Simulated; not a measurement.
# Si2Cd2Cl6, PBE: a self-consistent calculation at fixed positions

Program: an electronic-structure code (development build), plane waves with its own PAW datasets. The cell is a known structure type with other elements put in, then strained and with its atoms displaced. It was generated, and needn't be a real material.

## Input

Lengths are in Å, energies in eV and positions fractional. Keys for the starting density, mixing and convergence are left out.

```yaml
crystal:
  lattice:
    - [2.932879, 5.089955, -0.064225]
    - [-3.038436, 5.150898, 0.052981]
    - [-0.076847, -3.419823, 5.767306]
  atoms:
    - { symbol: Si, position: [0.150092, 0.171746, 0.483645] }
    - { symbol: Si, position: [0.833546, 0.861665, 0.5346] }
    - { symbol: Cd, position: [0.352366, 0.363343, 0.085301] }
    - { symbol: Cd, position: [0.660106, 0.63914, 0.928558] }
    - { symbol: Cl, position: [0.546391, 0.940331, 0.719449] }
    - { symbol: Cl, position: [0.196863, 0.578692, 0.721911] }
    - { symbol: Cl, position: [0.974534, 0.216946, 0.712662] }
    - { symbol: Cl, position: [0.437092, 0.054406, 0.264025] }
    - { symbol: Cl, position: [0.815993, 0.440199, 0.29471] }
    - { symbol: Cl, position: [0.075413, 0.804977, 0.294705] }
kpoints:
  mp_grid: { grid: [4, 4, 3], shift: [0.0, 0.5, 0.5] }
magnetization:
  spin_polarized: false
scf:
  occupations: { method: fermi_dirac, width: 0.096 }
  lower_state_search: "off"
hamiltonian:
  pseudopotentials: { kind: paw }
  xc: pbe
basis:
  ecutwfc: 420
```

## Result

- Free energy: -24253.9194 eV per cell, -2425.3919 eV per atom (its zero depends on the PAW datasets)
- Energy extrapolated to zero smearing: -24253.8614 eV per cell
- Valence electrons: 90
- k-points at the start of the run: 24
- Spin: not polarised

Electrons near each atom are the smooth valence density's integral over a sphere (radii in Å: Si 1.40, Cd 1.40, Cl 1.28). The spheres may overlap, only waves up to 11 Å⁻¹ are summed, and the values aren't ionic charges.

| Atom | Electrons |
|---|---|
| Si 1 | 4.34 |
| Si 2 | 3.78 |
| Cd 3 | 18.92 |
| Cd 4 | 18.90 |
| Cl 5 | 6.47 |
| Cl 6 | 6.46 |
| Cl 7 | 6.55 |
| Cl 8 | 6.44 |
| Cl 9 | 6.49 |
| Cl 10 | 6.45 |

Long-wave Fourier components of the smooth valence density, as its integral over the cell times exp(-iG·r), in electrons:

| h k l | d, Å | Re | Im |
|---|---|---|---|
| 0 0 1 | 5.760 | 18.5 | -0.94 |
| 0 1 0 | 5.027 | -16.0 | 0.46 |
| 1 1 -1 | 4.912 | -18.9 | 1.65 |
| 1 0 0 | 4.854 | -12.7 | -1.43 |
| 1 0 -1 | 4.467 | -10.1 | -0.35 |
| 1 1 0 | 4.399 | -14.1 | -1.49 |
| 0 1 -1 | 4.394 | -10.4 | 0.24 |
| 0 1 1 | 3.378 | -27.4 | 0.96 |
| 1 1 -2 | 3.306 | -25.7 | -1.38 |
| 1 0 1 | 3.244 | -26.1 | 2.14 |
| 1 2 -1 | 2.989 | 18.3 | 1.03 |
| 1 -1 0 | 2.983 | 18.1 | -0.81 |
| 2 1 -1 | 2.937 | 20.7 | 0.54 |
| 1 0 -2 | 2.910 | 9.77 | 1.03 |

This state isn't known to be the ground state.
